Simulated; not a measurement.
# S8Pd2P2Na2, a composed functional +U: a self-consistent calculation at fixed positions

Program: an electronic-structure code (development build), plane waves with its own PAW datasets. The cell is strained, with displaced atoms. It was generated, and needn't be a real material.

## Input

Lengths are in Å, energies in eV and positions fractional. Keys for the starting density, mixing and convergence are left out.

```yaml
crystal:
  lattice:
    - [0.049954, 7.264697, -0.000985]
    - [7.254335, 0.049954, -0.031565]
    - [3.678561, 3.658149, -6.065193]
  atoms:
    - { symbol: S, position: [0.326815, 0.511271, 0.697703] }
    - { symbol: S, position: [0.471904, 0.97101, 0.726716] }
    - { symbol: S, position: [0.987828, 0.786819, 0.710647] }
    - { symbol: S, position: [0.802636, 0.300334, 0.693964] }
    - { symbol: S, position: [0.210966, 0.719988, 0.258456] }
    - { symbol: S, position: [0.037479, 0.232, 0.258401] }
    - { symbol: S, position: [0.490111, 0.003605, 0.295605] }
    - { symbol: S, position: [0.724807, 0.534818, 0.254851] }
    - { symbol: Pd, position: [0.01709, 0.507817, 0.030384] }
    - { symbol: Pd, position: [0.485564, 0.993145, 0.993226] }
    - { symbol: P, position: [0.279958, 0.768771, 0.508815] }
    - { symbol: P, position: [0.736551, 0.242059, 0.543118] }
    - { symbol: Na, position: [0.215059, 0.229934, 0.504074] }
    - { symbol: Na, position: [0.736495, 0.732045, 0.519299] }
kpoints:
  mp_grid: { grid: [3, 3, 3], shift: [0.5, 0.0, 0.0] }
magnetization:
  spin_polarized: false
scf:
  occupations: { method: fermi_dirac }
  lower_state_search: "off"
hamiltonian:
  pseudopotentials: { kind: paw }
  xc: { exchange: { slater: 0.55, b88: 0.45 }, correlation: pbe }
  hubbard:
    projectors: all-electron-ortho-atomic
    sites: [{ species: Pd, l: d, u_eff: 0.68 }]
basis:
  ecutwfc: 420
```

## Result

- Free energy: -25181.9374 eV per cell, -1798.7098 eV per atom (its zero depends on the PAW datasets)
- Energy extrapolated to zero smearing: -25181.9309 eV per cell
- Valence electrons: 112
- k-points at the start of the run: 14
- Spin: not polarised

Electrons near each atom are the smooth valence density's integral over a sphere (radii in Å: S 1.32, Pd 1.40, P 1.39, Na 1.40). The spheres may overlap, only waves up to 11 Å⁻¹ are summed, and the values aren't ionic charges.

| Atom | Electrons |
|---|---|
| S 1 | 5.54 |
| S 2 | 5.43 |
| S 3 | 5.43 |
| S 4 | 5.91 |
| S 5 | 5.34 |
| S 6 | 5.56 |
| S 7 | 5.80 |
| S 8 | 5.39 |
| Pd 9 | 17.79 |
| Pd 10 | 17.60 |
| P 11 | 6.08 |
| P 12 | 5.70 |
| Na 13 | 8.24 |
| Na 14 | 8.24 |

Eigenvalues of the Hubbard occupation matrices (for one spin):

- Pd 9 4d: 0.68 0.94 0.97 0.98 0.99
- Pd 10 4d: 0.67 0.96 0.97 0.99 0.99

Long-wave Fourier components of the smooth valence density, as the integral over the cell of the density times exp(-iG·r), in electrons:

| h k l | d, Å | Re | Im |
|---|---|---|---|
| 0 1 1 | 6.245 | -1.02 | 5.64 |
| 1 0 1 | 6.228 | -2.53 | -8.22 |
| 1 0 0 | 6.227 | -0.22 | -4.61 |
| 0 1 0 | 6.197 | -0.01 | 3.85 |
| 0 0 1 | 6.049 | 0.92 | -0.74 |
| 1 1 1 | 5.168 | -32.5 | 9.49 |
| 1 -1 0 | 5.098 | -33.1 | 0.13 |
| 1 1 2 | 3.942 | -32.9 | -1.01 |
| 1 1 0 | 3.917 | -35.0 | -6.75 |
| 1 -1 -1 | 3.910 | -34.3 | -2.87 |
| 1 -1 1 | 3.887 | -34.4 | 1.54 |
| 2 0 1 | 3.632 | 32.5 | -0.06 |
| 0 2 1 | 3.627 | 36.2 | -0.70 |
| 0 1 2 | 3.538 | 2.13 | 8.44 |

This state isn't known to be the ground state.
